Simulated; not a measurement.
# Ru3LuB2, r2SCAN: a self-consistent calculation at fixed positions

Program: an electronic-structure code (development build), plane waves with its own PAW datasets. The cell is strained, with displaced atoms. It was generated, and needn't be a real material.

## Input

Lengths are in Å, energies in eV and positions fractional. Keys for the starting density, mixing and convergence are left out.

```yaml
crystal:
  lattice:
    - [2.752967, 4.808841, 0.049829]
    - [-2.821897, 4.848638, -0.017514]
    - [0.037343, 0.010346, 3.076292]
  atoms:
    - { symbol: Ru, position: [0.500844, 0.517273, 0.467809] }
    - { symbol: Ru, position: [0.500163, 0.963197, 0.463209] }
    - { symbol: Ru, position: [0.99287, 0.4586, 0.467466] }
    - { symbol: Lu, position: [0.035923, 0.969913, 0.056113] }
    - { symbol: B, position: [0.317848, 0.33889, 0.029873] }
    - { symbol: B, position: [0.639435, 0.725714, 0.005836] }
kpoints:
  mp_grid: { grid: [4, 4, 6], shift: [0.5, 0.0, 0.5] }
magnetization:
  spin_polarized: false
scf:
  occupations: { method: fermi_dirac }
  lower_state_search: "off"
hamiltonian:
  pseudopotentials: { kind: paw }
  xc: r2scan
basis:
  ecutwfc: 500
```

## Result

- Free energy: -32730.1077 eV per cell, -5455.0179 eV per atom (its zero depends on the PAW datasets)
- Energy extrapolated to zero smearing: -32730.0393 eV per cell
- Valence electrons: 79
- k-points at the start of the run: 48
- Spin: not polarised

Electrons near each atom are the smooth valence density's integral over a sphere (radii in Å: Ru 1.40, Lu 1.40, B 1.15). The spheres may overlap, only waves up to 11 Å⁻¹ are summed, and the values aren't ionic charges.

| Atom | Electrons |
|---|---|
| Ru 1 | 15.39 |
| Ru 2 | 15.83 |
| Ru 3 | 15.41 |
| Lu 4 | 22.92 |
| B 5 | 2.89 |
| B 6 | 3.56 |

Long-wave Fourier components of the smooth valence density, as its integral over the cell times exp(-iG·r), in electrons:

| h k l | d, Å | Re | Im |
|---|---|---|---|
| 0 1 0 | 4.857 | 6.37 | 5.38 |
| 1 1 0 | 4.828 | 6.23 | -8.99 |
| 1 0 0 | 4.797 | 5.20 | -4.39 |
| 0 0 1 | 3.076 | -9.83 | -12.7 |
| 1 2 0 | 2.805 | 9.11 | 4.55 |
| 1 -1 0 | 2.787 | 8.47 | -0.76 |
| 2 1 0 | 2.770 | 9.44 | -4.08 |
| 0 1 -1 | 2.619 | 20.9 | 6.08 |
| 1 0 1 | 2.618 | 20.1 | -7.08 |
| 1 1 1 | 2.602 | 19.8 | 1.37 |
| 1 1 -1 | 2.586 | 22.1 | 8.16 |
| 0 1 1 | 2.578 | 22.7 | -1.47 |
| 1 0 -1 | 2.561 | 22.4 | -0.53 |
| 0 2 0 | 2.429 | 33.5 | 11.7 |

This state isn't known to be the ground state.
